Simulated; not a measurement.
# GeLuAu, revPBE: a self-consistent calculation at fixed positions

Program: an electronic-structure code (development build), plane waves with its own PAW datasets. The cell is a known structure type with other elements put in, then strained and with its atoms displaced. It was generated, and needn't be a real material.

## Input

Lengths are in Å, energies in eV and positions fractional. Keys for the starting density, mixing and convergence are left out.

```yaml
crystal:
  lattice:
    - [-0.049788, 3.12078, 3.312584]
    - [3.19779, 0.070292, 3.192505]
    - [3.288015, 3.090925, -0.019933]
  atoms:
    - { symbol: Ge, position: [0.97681, 0.974438, 0.013524] }
    - { symbol: Lu, position: [0.522403, 0.522678, 0.490076] }
    - { symbol: Au, position: [0.216802, 0.311073, 0.222725] }
kpoints:
  mp_grid: { grid: [5, 5, 5], shift: [0.0, 0.0, 0.5] }
magnetization:
  spin_polarized: false
scf:
  occupations: { method: fermi_dirac }
  lower_state_search: "off"
hamiltonian:
  pseudopotentials: { kind: paw }
  xc: revpbe
basis:
  ecutwfc: 420
```

## Result

- Free energy: -32201.1126 eV per cell, -10733.7042 eV per atom (its zero depends on the PAW datasets)
- Energy extrapolated to zero smearing: -32201.1079 eV per cell
- Valence electrons: 58
- k-points at the start of the run: 63
- Spin: not polarised

Electrons near each atom are the smooth valence density's integral over a sphere (radii in Å: Ge 1.40, Lu 1.40, Au 1.40). The spheres may overlap, only waves up to 11 Å⁻¹ are summed, and the values aren't ionic charges.

| Atom | Electrons |
|---|---|
| Ge 1 | 13.02 |
| Lu 2 | 22.96 |
| Au 3 | 18.13 |

Long-wave Fourier components of the smooth valence density, as the integral over the cell of the density times exp(-iG·r), in electrons:

| h k l | d, Å | Re | Im |
|---|---|---|---|
| 1 0 0 | 3.764 | -5.40 | -9.25 |
| 0 0 1 | 3.716 | -6.00 | -15.6 |
| 1 1 1 | 3.695 | -8.09 | 20.3 |
| 0 1 0 | 3.584 | -13.2 | -8.10 |
| 0 1 1 | 3.265 | 15.8 | 1.96 |
| 1 1 0 | 3.259 | 14.6 | 0.19 |
| 1 0 1 | 3.069 | 16.0 | -5.18 |
| 1 0 -1 | 2.358 | 31.2 | -0.72 |
| 2 1 1 | 2.271 | 29.0 | -0.39 |
| 1 2 1 | 2.258 | 28.4 | -5.25 |
| 1 1 2 | 2.252 | 30.0 | 0.27 |
| 1 -1 0 | 2.221 | 28.5 | 4.53 |
| 0 1 -1 | 2.200 | 27.9 | -5.20 |
| 2 1 0 | 1.994 | -5.12 | 15.2 |

This state isn't known to be the ground state.
